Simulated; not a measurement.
# Se4SnCdCu2, PBE with spin-orbit coupling: a self-consistent calculation at fixed positions

Program: an electronic-structure code (development build), plane waves with its own PAW datasets. The cell matches entry 1531985 of the Crystallography Open Database, at 1.023 times its volume per atom.

## Input

Lengths are in Å, energies in eV and positions fractional. Keys for the starting density, mixing and convergence are left out.

```yaml
crystal:
  lattice:
    - [0.0, 5.877753, 0.0]
    - [5.877753, 0.0, 0.0]
    - [2.938877, 2.938877, -5.745008]
  atoms:
    - { symbol: Se, position: [0.39975, 0.39975, 0.7247] }
    - { symbol: Se, position: [0.60025, 0.12445, 0.2753] }
    - { symbol: Se, position: [0.87555, 0.87555, 0.7247] }
    - { symbol: Se, position: [0.12445, 0.60025, 0.2753] }
    - { symbol: Sn, position: [0.5, 0.5, 0.0] }
    - { symbol: Cd, position: [0.0, 0.0, 0.0] }
    - { symbol: Cu, position: [0.75, 0.25, 0.5], spin: 1, spin_axis: [0.41446, 0.41446, -0.81021] }
    - { symbol: Cu, position: [0.25, 0.75, 0.5], spin: 1, spin_axis: [0.41446, 0.41446, -0.81021] }
kpoints:
  mp_grid: { grid: [4, 4, 3], shift: [0.5, 0.5, 0.0] }
magnetization:
  noncollinear: true
  spin_orbit: true
scf:
  occupations: { method: fermi_dirac, width: 0.0115 }
hamiltonian:
  pseudopotentials: { kind: paw_fr }
  xc: pbe
basis:
  ecutwfc: 420
```

## Result

- Free energy: -49414.3864 eV per cell, -6176.7983 eV per atom (its zero depends on the PAW datasets)
- Energy extrapolated to zero smearing: -49414.3864 eV per cell
- Valence electrons: 136
- k-points at the start of the run: 26
- Spin: spinor wavefunctions, with every site's spin moment under 0.01 μB

Electrons near each atom are the smooth valence density's integral over a sphere (radii in Å: Se 1.40, Sn 1.40, Cd 1.40, Cu 1.40). The spheres may overlap, only waves up to 11 Å⁻¹ are summed, and the values aren't ionic charges.

| Atom | Electrons |
|---|---|
| Se 1 | 15.12 |
| Se 2 | 15.12 |
| Se 3 | 15.12 |
| Se 4 | 15.12 |
| Sn 5 | 12.38 |
| Cd 6 | 18.71 |
| Cu 7 | 18.56 |
| Cu 8 | 18.56 |

Long-wave Fourier components of the smooth valence density, as its integral over the cell times exp(-iG·r), in electrons:

| h k l | d, Å | Re | Im |
|---|---|---|---|
| 0 0 1 | 5.745 | -14.7 | 0.00 |
| 0 1 1 | 5.233 | 3.22 | 0.00 |
| 1 0 1 | 5.233 | 3.22 | 0.00 |
| 0 1 0 | 5.233 | 3.22 | 0.00 |
| 1 0 0 | 5.233 | 3.22 | 0.00 |
| 1 -1 0 | 4.156 | -6.48 | 0.00 |
| 1 1 1 | 4.156 | -6.48 | 0.00 |
| 1 1 2 | 3.367 | 53.8 | -45.8 |
| 1 -1 1 | 3.367 | 53.8 | 45.8 |
| 1 -1 -1 | 3.367 | 53.8 | -45.8 |
| 1 1 0 | 3.367 | 53.8 | 45.8 |
| 0 1 2 | 3.209 | 8.49 | 0.00 |
| 1 0 2 | 3.209 | 8.49 | 0.00 |
| 0 1 -1 | 3.209 | 8.49 | 0.00 |

This state isn't known to be the ground state.
